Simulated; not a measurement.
# NdHg, PBE: a self-consistent calculation at fixed positions

Program: an electronic-structure code (development build), plane waves with its own PAW datasets. The cell is a known structure type with other elements put in, then strained and with its atoms displaced. It was generated, and needn't be a real material.

## Input

Lengths are in Å, energies in eV and positions fractional. Keys for the starting density, mixing and convergence are left out.

```yaml
crystal:
  lattice:
    - [0.034079, 3.038186, 3.073836]
    - [3.065434, 0.020916, 3.086999]
    - [3.061062, 3.046977, 0.025288]
  atoms:
    - { symbol: Nd, position: [0.02212, 0.956901, 0.978262] }
    - { symbol: Hg, position: [0.443616, 0.46968, 0.496605] }
kpoints:
  mp_grid: { grid: [5, 5, 5], shift: [0.5, 0.0, 0.5] }
magnetization:
  spin_polarized: false
scf:
  occupations: { method: fermi_dirac }
  lower_state_search: "off"
hamiltonian:
  pseudopotentials: { kind: paw }
  xc: pbe
basis:
  ecutwfc: 420
```

## Result

- Free energy: -21142.9176 eV per cell, -10571.4588 eV per atom (its zero depends on the PAW datasets)
- Energy extrapolated to zero smearing: -21142.5813 eV per cell
- Valence electrons: 34
- k-points at the start of the run: 63
- Spin: not polarised

Electrons near each atom are the smooth valence density's integral over a sphere (radii in Å: Nd 1.40, Hg 1.40). The spheres may overlap, only waves up to 11 Å⁻¹ are summed, and the values aren't ionic charges.

| Atom | Electrons |
|---|---|
| Nd 1 | 11.56 |
| Hg 2 | 18.79 |

Long-wave Fourier components of the smooth valence density, as the integral over the cell of the density times exp(-iG·r), in electrons:

| h k l | d, Å | Re | Im |
|---|---|---|---|
| 1 1 1 | 3.551 | -4.33 | -5.52 |
| 0 1 0 | 3.519 | -6.28 | -0.57 |
| 0 0 1 | 3.512 | -6.32 | 0.77 |
| 1 0 0 | 3.499 | -5.44 | -5.98 |
| 1 1 0 | 3.068 | 17.5 | 7.47 |
| 0 1 1 | 3.046 | 18.4 | 5.27 |
| 1 0 1 | 3.032 | 18.3 | 4.61 |
| 1 2 1 | 2.175 | 9.71 | 8.00 |
| 2 1 1 | 2.161 | 9.07 | 7.36 |
| 1 1 2 | 2.159 | 10.7 | 6.31 |
| 0 1 -1 | 2.152 | 12.3 | 1.96 |
| 1 0 -1 | 2.148 | 11.8 | 1.75 |
| 1 -1 0 | 2.139 | 11.9 | -0.12 |
| 2 2 1 | 1.857 | -0.59 | -5.05 |

This state isn't known to be the ground state. Spin polarisation was switched off, and a magnetic state may lie much lower.
